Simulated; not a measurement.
# B, PBEsol: a self-consistent calculation at fixed positions

Program: an electronic-structure code (development build), plane waves with its own PAW datasets. The system is an isolated atom, molecule or cluster in a periodic box.

## Input

Lengths are in Å, energies in eV and positions fractional. Keys for the starting density, mixing and convergence are left out.

```yaml
crystal:
  lattice:
    - [9.12032, 0.0, 0.0]
    - [0.0, 9.806366, 0.0]
    - [0.0, 0.0, 10.107077]
  atoms:
    - { symbol: B, position: [0.347635, 0.645316, 0.430419] }
kpoints:
  mp_grid: { grid: [1, 1, 1], shift: [0.0, 0.0, 0.0] }
magnetization:
  spin_polarized: false
scf:
  occupations: { method: gaussian, width: 0.0119 }
  lower_state_search: "off"
hamiltonian:
  pseudopotentials: { kind: paw }
  xc: pbesol
basis:
  ecutwfc: 420
```

## Result

- Free energy: -145.5873 eV per cell, -145.5873 eV per atom (its zero depends on the PAW datasets)
- Energy extrapolated to zero smearing: -145.5810 eV per cell
- Valence electrons: 3
- k-points at the start of the run: 1
- Spin: not polarised

Electrons near each atom are the smooth valence density's integral over a sphere (radii in Å: B 1.15). The spheres may overlap, only waves up to 11 Å⁻¹ are summed, and the values aren't ionic charges.

| Atom | Electrons |
|---|---|
| B 1 | 1.87 |

Long-wave Fourier components of the smooth valence density, as its integral over the cell times exp(-iG·r), in electrons:

| h k l | d, Å | Re | Im |
|---|---|---|---|
| 0 0 1 | 10.107 | -2.47 | -1.15 |
| 0 1 0 | 9.806 | -1.66 | 2.15 |
| 1 0 0 | 9.120 | -1.54 | -2.18 |
| 0 1 1 | 7.038 | 2.20 | -1.13 |
| 0 1 -1 | 7.038 | 0.54 | -2.41 |
| 1 0 1 | 6.771 | 0.43 | 2.40 |
| 1 0 -1 | 6.771 | 2.12 | 1.21 |
| 1 1 0 | 6.678 | 2.42 | 0.11 |
| 1 -1 0 | 6.678 | -0.72 | 2.32 |
| 1 1 1 | 5.572 | -1.97 | -1.03 |
| 1 1 -1 | 5.572 | -2.05 | 0.85 |
| 1 -1 1 | 5.572 | 1.49 | -1.64 |
| 1 -1 -1 | 5.572 | -0.30 | -2.20 |
| 0 0 2 | 5.053 | 1.33 | 1.60 |

This state isn't known to be the ground state.
